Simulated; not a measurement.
# GeMn3, a composed functional: a self-consistent calculation at fixed positions

Program: an electronic-structure code (development build), plane waves with its own PAW datasets. The cell is strained, with displaced atoms. It was generated, and needn't be a real material.

## Input

Lengths are in Å, energies in eV and positions fractional. Keys for the starting density, mixing and convergence are left out.

```yaml
crystal:
  lattice:
    - [3.691879, -0.010159, 0.088325]
    - [-0.010159, 3.870574, -0.020638]
    - [0.088325, -0.020638, 3.863667]
  atoms:
    - { symbol: Ge, position: [0.070488, 0.025619, 0.955395] }
    - { symbol: Mn, position: [0.990937, 0.535113, 0.506079] }
    - { symbol: Mn, position: [0.473741, 0.009842, 0.524665] }
    - { symbol: Mn, position: [0.520469, 0.572326, 0.009883] }
kpoints:
  mp_grid: { grid: [5, 5, 5], shift: [0.5, 0.0, 0.5] }
magnetization:
  spin_polarized: false
scf:
  occupations: { method: fermi_dirac, width: 0.0218 }
  lower_state_search: "off"
hamiltonian:
  pseudopotentials: { kind: paw }
  xc:
    exchange: { pbe: { weight: 1.0, kappa: 0.663, mu: 0.2171 } }
    correlation: pbe
basis:
  ecutwfc: 420
```

## Result

- Free energy: -15977.9868 eV per cell, -3994.4967 eV per atom (its zero depends on the PAW datasets)
- Energy extrapolated to zero smearing: -15977.9795 eV per cell
- Valence electrons: 59
- k-points at the start of the run: 63
- Spin: not polarised

Electrons near each atom are the smooth valence density's integral over a sphere (radii in Å: Ge 1.40, Mn 1.40). The spheres may overlap, only waves up to 11 Å⁻¹ are summed, and the values aren't ionic charges.

| Atom | Electrons |
|---|---|
| Ge 1 | 13.36 |
| Mn 2 | 14.56 |
| Mn 3 | 14.75 |
| Mn 4 | 14.64 |

Long-wave Fourier components of the smooth valence density, as the integral over the cell of the density times exp(-iG·r), in electrons:

| h k l | d, Å | Re | Im |
|---|---|---|---|
| 0 1 0 | 3.870 | 0.40 | 5.38 |
| 0 0 1 | 3.860 | -1.26 | 4.63 |
| 1 0 0 | 3.689 | -1.76 | -4.40 |
| 0 1 -1 | 2.748 | -0.88 | -2.89 |
| 1 0 1 | 2.732 | -0.52 | 0.30 |
| 0 1 1 | 2.719 | 0.50 | 5.54 |
| 1 -1 0 | 2.677 | -0.84 | -4.25 |
| 1 1 0 | 2.664 | -3.61 | -9.92 |
| 1 0 -1 | 2.607 | -3.25 | -3.13 |
| 1 -1 1 | 2.244 | 32.4 | 4.75 |
| 1 1 1 | 2.220 | 30.4 | -9.57 |
| 1 1 -1 | 2.166 | 27.6 | -8.92 |
| 1 -1 -1 | 2.159 | 28.9 | 4.41 |
| 0 2 0 | 1.935 | 24.8 | -11.8 |

This state isn't known to be the ground state. Spin polarisation was switched off, and a magnetic state may lie much lower.
